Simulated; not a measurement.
# Rb3GaF6, a composed functional: a self-consistent calculation at fixed positions

Program: an electronic-structure code (development build), plane waves with its own PAW datasets. The cell is a known structure type with other elements put in, then strained and with its atoms displaced. It was generated, and needn't be a real material.

## Input

Lengths are in Å, energies in eV and positions fractional. Keys for the starting density, mixing and convergence are left out.

```yaml
crystal:
  lattice:
    - [0.133047, 4.4375, 4.236704]
    - [4.47477, 0.023622, 4.346129]
    - [4.585413, 4.657569, -0.087022]
  atoms:
    - { symbol: Rb, position: [0.254902, 0.255468, 0.257033] }
    - { symbol: Rb, position: [0.749292, 0.744682, 0.753901] }
    - { symbol: Rb, position: [0.006013, 0.0028, 0.993371] }
    - { symbol: Ga, position: [0.49138, 0.497642, 0.507698] }
    - { symbol: F, position: [0.714466, 0.291981, 0.285028] }
    - { symbol: F, position: [0.284185, 0.712997, 0.289417] }
    - { symbol: F, position: [0.291475, 0.704555, 0.710972] }
    - { symbol: F, position: [0.711322, 0.293254, 0.709562] }
    - { symbol: F, position: [0.291057, 0.288099, 0.714487] }
    - { symbol: F, position: [0.704464, 0.718781, 0.287458] }
kpoints:
  mp_grid: { grid: [4, 4, 4], shift: [0.5, 0.0, 0.5] }
magnetization:
  spin_polarized: false
scf:
  occupations: { method: fermi_dirac, width: 0.1024 }
  lower_state_search: "off"
hamiltonian:
  pseudopotentials: { kind: paw }
  xc: { exchange: { b88: 0.12, slater: 0.88 }, correlation: pbe }
basis:
  ecutwfc: 420
```

## Result

- Free energy: -17863.0643 eV per cell, -1786.3064 eV per atom (its zero depends on the PAW datasets)
- Energy extrapolated to zero smearing: -17863.0643 eV per cell
- Valence electrons: 82
- k-points at the start of the run: 32
- Spin: not polarised

Electrons near each atom are the smooth valence density's integral over a sphere (radii in Å: Rb 1.40, Ga 1.40, F 0.96). The spheres may overlap, only waves up to 11 Å⁻¹ are summed, and the values aren't ionic charges.

| Atom | Electrons |
|---|---|
| Rb 1 | 7.42 |
| Rb 2 | 7.42 |
| Rb 3 | 7.55 |
| Ga 4 | 13.73 |
| F 5 | 6.68 |
| F 6 | 6.67 |
| F 7 | 6.70 |
| F 8 | 6.68 |
| F 9 | 6.73 |
| F 10 | 6.69 |

Long-wave Fourier components of the smooth valence density, as its integral over the cell times exp(-iG·r), in electrons:

| h k l | d, Å | Re | Im |
|---|---|---|---|
| 0 0 1 | 5.286 | -13.8 | 0.74 |
| 1 1 1 | 5.150 | -13.3 | -0.30 |
| 0 1 0 | 5.121 | -14.4 | -0.17 |
| 1 0 0 | 4.954 | -14.1 | -0.82 |
| 1 0 1 | 4.527 | 18.8 | 0.49 |
| 0 1 1 | 4.459 | 18.9 | -0.61 |
| 1 1 0 | 4.332 | 18.7 | 0.46 |
| 1 1 2 | 3.267 | 14.2 | -1.30 |
| 0 1 -1 | 3.202 | 13.8 | 0.98 |
| 1 2 1 | 3.118 | 13.8 | -0.28 |
| 1 0 -1 | 3.096 | 13.4 | 1.00 |
| 1 -1 0 | 3.094 | 13.6 | 0.51 |
| 2 1 1 | 3.062 | 13.3 | -0.34 |
| 1 0 2 | 2.791 | -1.78 | 0.65 |

This state isn't known to be the ground state.
